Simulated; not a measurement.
# AlTiCu2, PBE: a self-consistent calculation at fixed positions

Program: an electronic-structure code (development build), plane waves with its own PAW datasets. The cell is strained, with displaced atoms. It was generated, and needn't be a real material.

## Input

Lengths are in Å, energies in eV and positions fractional. Keys for the starting density, mixing and convergence are left out.

```yaml
crystal:
  lattice:
    - [0.002849, 2.992385, 2.983337]
    - [2.989236, 0.004582, 2.981604]
    - [2.98419, 2.985606, 0.009629]
  atoms:
    - { symbol: Al, position: [0.986551, 0.941562, 0.09113] }
    - { symbol: Ti, position: [0.486678, 0.559738, 0.516309] }
    - { symbol: Cu, position: [0.203263, 0.241833, 0.30512] }
    - { symbol: Cu, position: [0.702263, 0.73124, 0.813186] }
kpoints:
  mp_grid: { grid: [5, 5, 5], shift: [0.5, 0.5, 0.0] }
magnetization:
  spin_polarized: false
scf:
  occupations: { method: fermi_dirac }
  lower_state_search: "off"
hamiltonian:
  pseudopotentials: { kind: paw }
  xc: pbe
basis:
  ecutwfc: 420
```

## Result

- Free energy: -16288.0220 eV per cell, -4072.0055 eV per atom (its zero depends on the PAW datasets)
- Energy extrapolated to zero smearing: -16287.9883 eV per cell
- Valence electrons: 53
- k-points at the start of the run: 63
- Spin: not polarised

Electrons near each atom are the smooth valence density's integral over a sphere (radii in Å: Al 1.40, Ti 1.40, Cu 1.40). The spheres may overlap, only waves up to 11 Å⁻¹ are summed, and the values aren't ionic charges.

| Atom | Electrons |
|---|---|
| Al 1 | 2.48 |
| Ti 2 | 11.14 |
| Cu 3 | 18.99 |
| Cu 4 | 18.99 |

Long-wave Fourier components of the smooth valence density, as the integral over the cell of the density times exp(-iG·r), in electrons:

| h k l | d, Å | Re | Im |
|---|---|---|---|
| 1 1 1 | 3.451 | -6.25 | 3.04 |
| 1 0 0 | 3.447 | -7.29 | -0.62 |
| 0 1 0 | 3.444 | -7.72 | 3.26 |
| 0 0 1 | 3.436 | -6.59 | 0.03 |
| 1 0 1 | 2.987 | -21.3 | 1.77 |
| 0 1 1 | 2.985 | -20.9 | 4.77 |
| 1 1 0 | 2.978 | -19.5 | -12.7 |
| 2 1 1 | 2.113 | 27.2 | 5.58 |
| 1 -1 0 | 2.112 | 27.6 | 7.26 |
| 1 2 1 | 2.111 | 27.0 | -1.33 |
| 1 1 2 | 2.111 | 26.5 | -10.7 |
| 1 0 -1 | 2.105 | 23.4 | 15.5 |
| 0 1 -1 | 2.105 | 25.9 | 8.91 |
| 2 1 2 | 1.802 | -3.75 | 1.74 |

This state isn't known to be the ground state.
